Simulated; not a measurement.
# S4Nb2Sn2, a composed functional: a self-consistent calculation at fixed positions

Program: an electronic-structure code (development build), plane waves with its own PAW datasets. The cell matches entry 1524323 of the Crystallography Open Database, at 1.044 times its volume per atom.

## Input

Lengths are in Å, energies in eV and positions fractional. Keys for the starting density, mixing and convergence are left out.

```yaml
crystal:
  lattice:
    - [3.37178, 0.0, 0.0]
    - [-1.68589, 2.920049, 0.0]
    - [0.0, 0.0, 17.619682]
  atoms:
    - { symbol: S, position: [0.0, 0.0, 0.16] }
    - { symbol: S, position: [0.0, 0.0, 0.66] }
    - { symbol: S, position: [0.0, 0.0, 0.34] }
    - { symbol: S, position: [0.0, 0.0, 0.84] }
    - { symbol: Nb, position: [0.3333, 0.6667, 0.25] }
    - { symbol: Nb, position: [0.6666, 0.3333, 0.75] }
    - { symbol: Sn, position: [0.0, 0.0, 0.0] }
    - { symbol: Sn, position: [0.0, 0.0, 0.5] }
kpoints:
  mp_grid: { grid: [6, 6, 1], shift: [0.0, 0.0, 0.5] }
magnetization:
  spin_polarized: false
scf:
  occupations: { method: fermi_dirac, width: 0.0312 }
  lower_state_search: "off"
hamiltonian:
  pseudopotentials: { kind: paw }
  xc: { exchange: { slater: 0.13, b88: 0.87 }, correlation: pbe }
basis:
  ecutwfc: 420
```

## Result

- Free energy: -24722.7131 eV per cell, -3090.3391 eV per atom (its zero depends on the PAW datasets)
- Energy extrapolated to zero smearing: -24722.7049 eV per cell
- Valence electrons: 78
- k-points at the start of the run: 13
- Spin: not polarised

Electrons near each atom are the smooth valence density's integral over a sphere (radii in Å: S 1.32, Nb 1.40, Sn 1.40). The spheres may overlap, only waves up to 11 Å⁻¹ are summed, and the values aren't ionic charges.

| Atom | Electrons |
|---|---|
| S 1 | 5.44 |
| S 2 | 5.44 |
| S 3 | 5.44 |
| S 4 | 5.44 |
| Nb 5 | 11.41 |
| Nb 6 | 11.41 |
| Sn 7 | 12.06 |
| Sn 8 | 12.06 |

Long-wave Fourier components of the smooth valence density, as its integral over the cell times exp(-iG·r), in electrons:

| h k l | d, Å | Re | Im |
|---|---|---|---|
| 0 0 2 | 8.810 | -7.28 | 0.00 |
| 0 0 4 | 4.405 | 29.1 | 0.00 |
| 0 0 6 | 2.937 | 12.8 | 0.00 |
| 0 1 0 | 2.920 | 19.2 | 0.00 |
| 1 0 0 | 2.920 | 19.2 | 0.00 |
| 1 -1 0 | 2.920 | 19.2 | 0.00 |
| 0 1 1 | 2.881 | 11.2 | 0.00 |
| 0 1 -1 | 2.881 | -11.2 | 0.00 |
| 1 0 1 | 2.881 | -11.2 | 0.00 |
| 1 0 -1 | 2.881 | 11.2 | 0.00 |
| 1 -1 1 | 2.881 | 11.2 | 0.00 |
| 1 -1 -1 | 2.881 | -11.2 | 0.00 |
| 0 1 2 | 2.772 | 17.4 | 0.00 |
| 0 1 -2 | 2.772 | 17.4 | 0.00 |

This state isn't known to be the ground state.
